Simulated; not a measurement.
# NdPd3Si, PBE +U: a self-consistent calculation at fixed positions

Program: an electronic-structure code (development build), plane waves with its own PAW datasets. The cell is a known structure type with other elements put in, then strained and with its atoms displaced. It was generated, and needn't be a real material.

## Input

Lengths are in Å, energies in eV and positions fractional. Keys for the starting density, mixing and convergence are left out.

```yaml
crystal:
  lattice:
    - [4.418932, 0.004745, -0.017232]
    - [0.004745, 4.421, -0.006295]
    - [-0.017232, -0.006295, 4.422793]
  atoms:
    - { symbol: Nd, position: [0.96764, 0.004944, 0.020369] }
    - { symbol: Pd, position: [0.006177, 0.500455, 0.528718] }
    - { symbol: Pd, position: [0.511429, 0.022323, 0.486125] }
    - { symbol: Pd, position: [0.488041, 0.547819, 0.968757] }
    - { symbol: Si, position: [0.492936, 0.503329, 0.540061] }
kpoints:
  mp_grid: { grid: [4, 4, 4], shift: [0.0, 0.5, 0.5] }
magnetization:
  spin_polarized: true
scf:
  occupations: { method: fermi_dirac }
hamiltonian:
  pseudopotentials: { kind: paw }
  xc: pbe
  hubbard:
    projectors: all-electron-ortho-atomic
    sites: [{ species: Nd, l: f, u_eff: 5.42 }]
basis:
  ecutwfc: 420
```

## Result

- Free energy: -28885.6144 eV per cell, -5777.1229 eV per atom (its zero depends on the PAW datasets)
- Energy extrapolated to zero smearing: -28885.5667 eV per cell
- Valence electrons: 72
- k-points at the start of the run: 32
- Spin: collinear
- Total spin moment of the cell: about 3.2 μB

Electrons near each atom are the smooth valence density's integral over a sphere (radii in Å: Nd 1.40, Pd 1.40, Si 1.40). The spheres may overlap, only waves up to 11 Å⁻¹ are summed, and the values aren't ionic charges. The spin moments are the program's own, from other spheres that don't overlap.

| Atom | Electrons | Spin moment, μB |
|---|---|---|
| Nd 1 | 11.43 | 3.00 |
| Pd 2 | 17.66 | 0.00 |
| Pd 3 | 17.64 | 0.00 |
| Pd 4 | 17.78 | 0.00 |
| Si 5 | 5.68 | 0.00 |

Eigenvalues of the Hubbard occupation matrices (spin up; spin down):

- Nd 1 4f: 0.01 0.01 0.01 0.01 1.00 1.00 1.00; 0.00 0.01 0.01 0.01 0.01 0.01 0.01

Long-wave Fourier components of the smooth valence density, as its integral over the cell times exp(-iG·r), in electrons:

| h k l | d, Å | Re | Im |
|---|---|---|---|
| 0 0 1 | 4.423 | -7.46 | 3.60 |
| 0 1 0 | 4.421 | -6.95 | 2.07 |
| 1 0 0 | 4.419 | -7.56 | 1.19 |
| 1 0 -1 | 3.138 | -4.41 | 0.49 |
| 0 1 -1 | 3.131 | -2.50 | 11.7 |
| 1 1 0 | 3.129 | -4.15 | 1.58 |
| 0 1 1 | 3.122 | -4.31 | -1.75 |
| 1 -1 0 | 3.122 | -5.02 | 5.69 |
| 1 0 1 | 3.114 | -3.35 | -0.20 |
| 1 1 -1 | 2.563 | 33.1 | -4.48 |
| 1 -1 -1 | 2.555 | 34.1 | 4.60 |
| 1 -1 1 | 2.546 | 32.6 | 5.56 |
| 1 1 1 | 2.545 | 34.2 | -3.34 |
| 0 0 2 | 2.211 | 28.1 | 0.64 |

This state isn't known to be the ground state. An open f shell has many self-consistent states, and a run often ends in a higher one.
